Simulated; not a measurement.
# Ag5Yb5, PBE: a self-consistent calculation at fixed positions

Program: an electronic-structure code (development build), plane waves with its own PAW datasets. The cell is a slab in vacuum. It was generated, and needn't be a real material.

## Input

Lengths are in Å, energies in eV and positions fractional. Keys for the starting density, mixing and convergence are left out.

```yaml
crystal:
  lattice:
    - [3.534358, 0.0, 0.0]
    - [0.067615, 3.525637, 0.0]
    - [0.0, 0.0, 30.52034]
  atoms:
    - { symbol: Ag, position: [0.992251, 0.945121, 0.089498] }
    - { symbol: Ag, position: [0.048752, 0.018544, 0.202242] }
    - { symbol: Ag, position: [0.950754, 0.027234, 0.323397] }
    - { symbol: Ag, position: [0.855359, 0.986285, 0.435664] }
    - { symbol: Ag, position: [0.85229, 0.989139, 0.544206] }
    - { symbol: Yb, position: [0.47903, 0.527952, 0.031466] }
    - { symbol: Yb, position: [0.537637, 0.406942, 0.144521] }
    - { symbol: Yb, position: [0.487305, 0.553035, 0.264869] }
    - { symbol: Yb, position: [0.495662, 0.468217, 0.378261] }
    - { symbol: Yb, position: [0.317089, 0.47235, 0.498167] }
kpoints:
  mp_grid: { grid: [5, 5, 1], shift: [0.5, 0.5, 0.0] }
magnetization:
  spin_polarized: false
scf:
  occupations: { method: fermi_dirac }
  lower_state_search: "off"
hamiltonian:
  pseudopotentials: { kind: paw }
  xc: pbe
basis:
  ecutwfc: 420
```

## Result

- Free energy: -106928.7499 eV per cell, -10692.8750 eV per atom (its zero depends on the PAW datasets)
- Energy extrapolated to zero smearing: -106928.5092 eV per cell
- Valence electrons: 215
- k-points at the start of the run: 13
- Spin: not polarised

Electrons near each atom are the smooth valence density's integral over a sphere (radii in Å: Ag 1.40, Yb 1.40). The spheres may overlap, only waves up to 11 Å⁻¹ are summed, and the values aren't ionic charges.

| Atom | Electrons |
|---|---|
| Ag 1 | 18.21 |
| Ag 2 | 18.15 |
| Ag 3 | 18.20 |
| Ag 4 | 18.16 |
| Ag 5 | 18.10 |
| Yb 6 | 22.06 |
| Yb 7 | 22.14 |
| Yb 8 | 22.08 |
| Yb 9 | 22.17 |
| Yb 10 | 22.14 |

Long-wave Fourier components of the smooth valence density, as its integral over the cell times exp(-iG·r), in electrons:

| h k l | d, Å | Re | Im |
|---|---|---|---|
| 0 0 1 | 30.520 | -27.6 | -111 |
| 0 0 2 | 15.260 | 27.5 | -12.3 |
| 0 0 3 | 10.173 | -20.5 | -25.1 |
| 0 0 4 | 7.630 | 14.3 | -23.2 |
| 0 0 5 | 6.104 | -13.8 | 2.42 |
| 0 0 6 | 5.087 | 11.2 | -23.6 |
| 0 0 7 | 4.360 | -1.54 | 6.32 |
| 0 0 8 | 3.815 | 10.7 | -29.2 |
| 1 0 0 | 3.534 | -20.4 | 6.63 |
| 0 1 0 | 3.526 | -15.7 | -4.71 |
| 1 0 1 | 3.510 | -9.88 | 7.75 |
| 1 0 -1 | 3.510 | -14.6 | -20.6 |
| 0 1 1 | 3.502 | -16.4 | 14.7 |
| 0 1 -1 | 3.502 | -6.81 | -5.39 |

This state isn't known to be the ground state.
